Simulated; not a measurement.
# Ir2Se6, a composed functional: a self-consistent calculation at fixed positions

Program: an electronic-structure code (development build), plane waves with its own PAW datasets. The cell is a known structure type with other elements put in, at an estimated volume. It was generated, and needn't be a real material.

## Input

Lengths are in Å, energies in eV and positions fractional. Keys for the starting density, mixing and convergence are left out.

```yaml
crystal:
  lattice:
    - [0.0, -3.447058, 5.080039]
    - [2.793311, -2.019791, -5.080039]
    - [3.95298, 2.019791, 5.080039]
  atoms:
    - { symbol: Ir, position: [0.0, 0.0, 0.0] }
    - { symbol: Ir, position: [0.5, 0.5, 0.5] }
    - { symbol: Se, position: [0.417, 0.917, 0.75] }
    - { symbol: Se, position: [0.083, 0.25, 0.75] }
    - { symbol: Se, position: [0.75, 0.583, 0.75] }
    - { symbol: Se, position: [0.583, 0.083, 0.25] }
    - { symbol: Se, position: [0.917, 0.75, 0.25] }
    - { symbol: Se, position: [0.25, 0.417, 0.25] }
kpoints:
  mp_grid: { grid: [2, 2, 2], shift: [0, 0, 0] }
magnetization:
  spin_polarized: false
scf:
  occupations: { method: cold, width: 0.2882 }
hamiltonian:
  pseudopotentials: { kind: paw }
  xc: { exchange: pbesol, correlation: pbesol, exx: { coeff: 0.376 } }
basis:
  ecutwfc: 420
```

## Result

The hybrid ran on the mesh above. Its free energy and density were then corrected to a 4×4×3 mesh, by adding the change that a PBEsol run showed between the two meshes.

- Free energy: -56380.6051 eV per cell, -7047.5756 eV per atom (its zero depends on the PAW datasets)
- Valence electrons: 130
- k-points at the start of the run: 4
- Spin: not polarised

Electrons near each atom are the smooth valence density's integral over a sphere (radii in Å: Ir 1.40, Se 1.40). The spheres may overlap, only waves up to 11 Å⁻¹ are summed, and the values aren't ionic charges.

| Atom | Electrons |
|---|---|
| Ir 1 | 16.05 |
| Ir 2 | 16.05 |
| Se 3 | 14.84 |
| Se 4 | 14.84 |
| Se 5 | 14.84 |
| Se 6 | 14.84 |
| Se 7 | 14.84 |
| Se 8 | 14.84 |

Long-wave Fourier components of the smooth valence density, as its integral over the cell times exp(-iG·r), in electrons:

| h k l | d, Å | Re | Im |
|---|---|---|---|
| 1 0 1 | 4.524 | 26.1 | 0.00 |
| 0 1 -1 | 4.524 | 26.1 | 0.00 |
| 1 -1 0 | 4.524 | 26.1 | 0.00 |
| 0 1 1 | 3.346 | 22.0 | 0.00 |
| 1 0 -1 | 3.346 | 22.0 | 0.00 |
| 1 -1 2 | 3.346 | 22.0 | 0.00 |
| 1 1 0 | 3.070 | -12.5 | 0.00 |
| 1 -2 1 | 3.070 | -12.5 | 0.00 |
| 2 -1 1 | 3.070 | -12.5 | 0.00 |
| 0 0 2 | 2.870 | -44.0 | 0.00 |
| 2 -1 2 | 2.707 | -52.1 | 0.00 |
| 1 1 1 | 2.707 | 52.1 | 0.00 |
| 1 1 -1 | 2.707 | -52.1 | 0.00 |
| 1 -2 2 | 2.707 | 52.1 | 0.00 |

This state isn't known to be the ground state.
